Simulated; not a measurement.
# F6MnCs2Na, PBE +U: a self-consistent calculation at fixed positions

Program: an electronic-structure code (development build), plane waves with its own PAW datasets. The cell is a known structure type with other elements put in, then strained and with its atoms displaced. It was generated, and needn't be a real material.

## Input

Lengths are in Å, energies in eV and positions fractional. Keys for the starting density, mixing and convergence are left out.

```yaml
crystal:
  lattice:
    - [0.118252, 5.822321, -0.083301]
    - [5.94255, 0.118252, 0.001288]
    - [3.029458, 3.031266, -4.531619]
  atoms:
    - { symbol: F, position: [0.227384, 0.224359, 0.54688] }
    - { symbol: F, position: [0.761952, 0.789428, 0.471806] }
    - { symbol: Mn, position: [0.00498, 0.003591, 0.997858] }
    - { symbol: Cs, position: [0.763452, 0.239281, 0.491413] }
    - { symbol: Cs, position: [0.259108, 0.764512, 0.484581] }
    - { symbol: F, position: [0.219484, 0.232375, 0.003693] }
    - { symbol: F, position: [0.19678, 0.751065, 0.02023] }
    - { symbol: F, position: [0.766006, 0.783711, 0.011248] }
    - { symbol: F, position: [0.764787, 0.220293, 0.022844] }
    - { symbol: Na, position: [0.471287, 0.498972, 0.011839] }
kpoints:
  mp_grid: { grid: [4, 4, 4], shift: [0.0, 0.5, 0.0] }
magnetization:
  spin_polarized: true
scf:
  occupations: { method: fermi_dirac }
hamiltonian:
  pseudopotentials: { kind: paw }
  xc: pbe
  hubbard:
    projectors: all-electron-ortho-atomic
    sites:
      - { species: Mn, l: d, u_eff: 1.12 }
      - { species: F, l: p, u_eff: 0.0 }
    v: [{ species: [Mn, F], l: [d, p], v: 1.42, r_cut: 2.192 }]
basis:
  ecutwfc: 420
```

## Result

- Free energy: -21587.2916 eV per cell, -2158.7292 eV per atom (its zero depends on the PAW datasets)
- Energy extrapolated to zero smearing: -21587.2914 eV per cell
- Valence electrons: 84
- k-points at the start of the run: 32
- Spin: collinear
- Total spin moment of the cell: about 4.0 μB

Electrons near each atom are the smooth valence density's integral over a sphere (radii in Å: F 0.96, Mn 1.40, Cs 1.40, Na 1.40). The spheres may overlap, only waves up to 11 Å⁻¹ are summed, and the values aren't ionic charges. The spin moments are the program's own, from other spheres that don't overlap.

| Atom | Electrons | Spin moment, μB |
|---|---|---|
| F 1 | 6.72 | 0.09 |
| F 2 | 6.71 | 0.07 |
| Mn 3 | 15.33 | 3.07 |
| Cs 4 | 6.75 | 0.00 |
| Cs 5 | 6.74 | 0.00 |
| F 6 | 6.73 | 0.04 |
| F 7 | 6.75 | 0.04 |
| F 8 | 6.72 | 0.04 |
| F 9 | 6.72 | 0.03 |
| Na 10 | 8.40 | 0.00 |

Long-wave Fourier components of the smooth valence density, as its integral over the cell times exp(-iG·r), in electrons:

| h k l | d, Å | Re | Im |
|---|---|---|---|
| 0 1 0 | 4.956 | 11.7 | -0.45 |
| 0 1 1 | 4.950 | 8.11 | 0.01 |
| 1 0 1 | 4.945 | 11.2 | -1.14 |
| 1 0 0 | 4.821 | 11.1 | -1.27 |
| 0 0 1 | 4.489 | 21.9 | -2.78 |
| 1 1 1 | 4.242 | 22.4 | 1.13 |
| 1 -1 0 | 4.075 | 22.4 | 3.52 |
| 1 1 2 | 3.114 | 13.1 | 2.21 |
| 1 1 0 | 3.054 | 12.6 | 2.65 |
| 1 -1 1 | 3.048 | 13.2 | 2.28 |
| 1 -1 -1 | 2.987 | 12.2 | -1.02 |
| 0 2 1 | 2.970 | 12.4 | -0.97 |
| 2 0 1 | 2.909 | 12.8 | -0.39 |
| 1 0 2 | 2.692 | 4.08 | -0.36 |

This state isn't known to be the ground state.
